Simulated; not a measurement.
# HfPt3, r2SCAN: a self-consistent calculation at fixed positions

Program: an electronic-structure code (development build), plane waves with its own PAW datasets. The cell is a known structure type with other elements put in, at an estimated volume. It was generated, and needn't be a real material.

## Input

Lengths are in Å, energies in eV and positions fractional. Keys for the starting density, mixing and convergence are left out.

```yaml
crystal:
  lattice:
    - [4.011051, 0.0, 0.0]
    - [0.0, 4.011051, 0.0]
    - [0.0, 0.0, 4.011051]
  atoms:
    - { symbol: Hf, position: [0.0, 0.0, 0.0] }
    - { symbol: Pt, position: [0.0, 0.5, 0.5] }
    - { symbol: Pt, position: [0.5, 0.0, 0.5] }
    - { symbol: Pt, position: [0.5, 0.5, 0.0] }
kpoints:
  mp_grid: { grid: [5, 5, 5], shift: [0.0, 0.0, 0.0] }
magnetization:
  spin_polarized: false
scf:
  occupations: { method: tetrahedron }
  lower_state_search: "off"
hamiltonian:
  pseudopotentials: { kind: paw }
  xc: r2scan
basis:
  ecutwfc: 500
```

## Result

- Free energy: -53347.9966 eV per cell, -13336.9991 eV per atom (its zero depends on the PAW datasets)
- Valence electrons: 80
- k-points at the start of the run: 10
- Spin: not polarised

Electrons near each atom are the smooth valence density's integral over a sphere (radii in Å: Hf 1.40, Pt 1.40). The spheres may overlap, only waves up to 11 Å⁻¹ are summed, and the values aren't ionic charges.

| Atom | Electrons |
|---|---|
| Hf 1 | 24.02 |
| Pt 2 | 17.17 |
| Pt 3 | 17.17 |
| Pt 4 | 17.17 |

Long-wave Fourier components of the smooth valence density, as its integral over the cell times exp(-iG·r), in electrons:

| h k l | d, Å | Re | Im |
|---|---|---|---|
| 0 0 1 | 4.011 | 6.82 | 0.00 |
| 0 1 0 | 4.011 | 6.82 | 0.00 |
| 1 0 0 | 4.011 | 6.82 | 0.00 |
| 0 1 1 | 2.836 | 6.37 | 0.00 |
| 0 1 -1 | 2.836 | 6.37 | 0.00 |
| 1 0 1 | 2.836 | 6.37 | 0.00 |
| 1 0 -1 | 2.836 | 6.37 | 0.00 |
| 1 1 0 | 2.836 | 6.37 | 0.00 |
| 1 -1 0 | 2.836 | 6.37 | 0.00 |
| 1 1 1 | 2.316 | 38.2 | 0.00 |
| 1 1 -1 | 2.316 | 38.2 | 0.00 |
| 1 -1 1 | 2.316 | 38.2 | 0.00 |
| 1 -1 -1 | 2.316 | 38.2 | 0.00 |
| 0 0 2 | 2.006 | 31.3 | 0.00 |

This state isn't known to be the ground state.
